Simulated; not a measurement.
# Rb2CoCl4, PBE: a self-consistent calculation at fixed positions

Program: an electronic-structure code (development build), plane waves with its own PAW datasets. The cell is a known structure type with other elements put in, at an estimated volume. It was generated, and needn't be a real material.

## Input

Lengths are in Å, energies in eV and positions fractional. Keys for the starting density, mixing and convergence are left out.

```yaml
crystal:
  lattice:
    - [0.0, 5.195827, 0.0]
    - [5.195827, 0.0, 0.0]
    - [2.597914, 2.597914, -7.967036]
  atoms:
    - { symbol: Rb, position: [0.362, 0.362, 0.276] }
    - { symbol: Rb, position: [0.638, 0.638, 0.724] }
    - { symbol: Co, position: [0.0, 0.0, 0.0] }
    - { symbol: Cl, position: [0.6544, 0.1544, 0.6912] }
    - { symbol: Cl, position: [0.1544, 0.6544, 0.6912] }
    - { symbol: Cl, position: [0.3456, 0.8456, 0.3088] }
    - { symbol: Cl, position: [0.8456, 0.3456, 0.3088] }
kpoints:
  mp_grid: { grid: [4, 4, 3], shift: [0.0, 0.0, 0.0] }
magnetization:
  spin_polarized: false
scf:
  occupations: { method: fermi_dirac, width: 0.1419 }
  lower_state_search: "off"
hamiltonian:
  pseudopotentials: { kind: paw }
  xc: pbe
basis:
  ecutwfc: 420
```

## Result

- Free energy: -15977.3366 eV per cell, -2282.4767 eV per atom (its zero depends on the PAW datasets)
- Energy extrapolated to zero smearing: -15976.8699 eV per cell
- Valence electrons: 63
- k-points at the start of the run: 17
- Spin: not polarised

Electrons near each atom are the smooth valence density's integral over a sphere (radii in Å: Rb 1.40, Co 1.39, Cl 1.28). The spheres may overlap, only waves up to 11 Å⁻¹ are summed, and the values aren't ionic charges.

| Atom | Electrons |
|---|---|
| Rb 1 | 7.70 |
| Rb 2 | 7.70 |
| Co 3 | 15.55 |
| Cl 4 | 6.21 |
| Cl 5 | 6.21 |
| Cl 6 | 6.21 |
| Cl 7 | 6.21 |

Long-wave Fourier components of the smooth valence density, as the integral over the cell of the density times exp(-iG·r), in electrons:

| h k l | d, Å | Re | Im |
|---|---|---|---|
| 0 0 1 | 7.967 | 4.05 | 0.00 |
| 0 1 0 | 4.940 | 6.44 | 0.00 |
| 0 1 1 | 4.940 | 6.44 | 0.00 |
| 1 0 0 | 4.940 | 6.44 | 0.00 |
| 1 0 1 | 4.940 | 6.44 | 0.00 |
| 0 0 2 | 3.983 | -11.3 | 0.00 |
| 0 1 2 | 3.714 | 22.7 | 0.00 |
| 1 0 2 | 3.714 | 22.7 | 0.00 |
| 0 1 -1 | 3.714 | 22.7 | 0.00 |
| 1 0 -1 | 3.714 | 22.7 | 0.00 |
| 1 1 1 | 3.674 | 5.99 | 0.00 |
| 1 -1 0 | 3.674 | 5.99 | 0.00 |
| 1 1 2 | 3.336 | 17.3 | 0.00 |
| 1 1 0 | 3.336 | 17.3 | 0.00 |

This state isn't known to be the ground state. Spin polarisation was switched off, and a magnetic state may lie much lower.
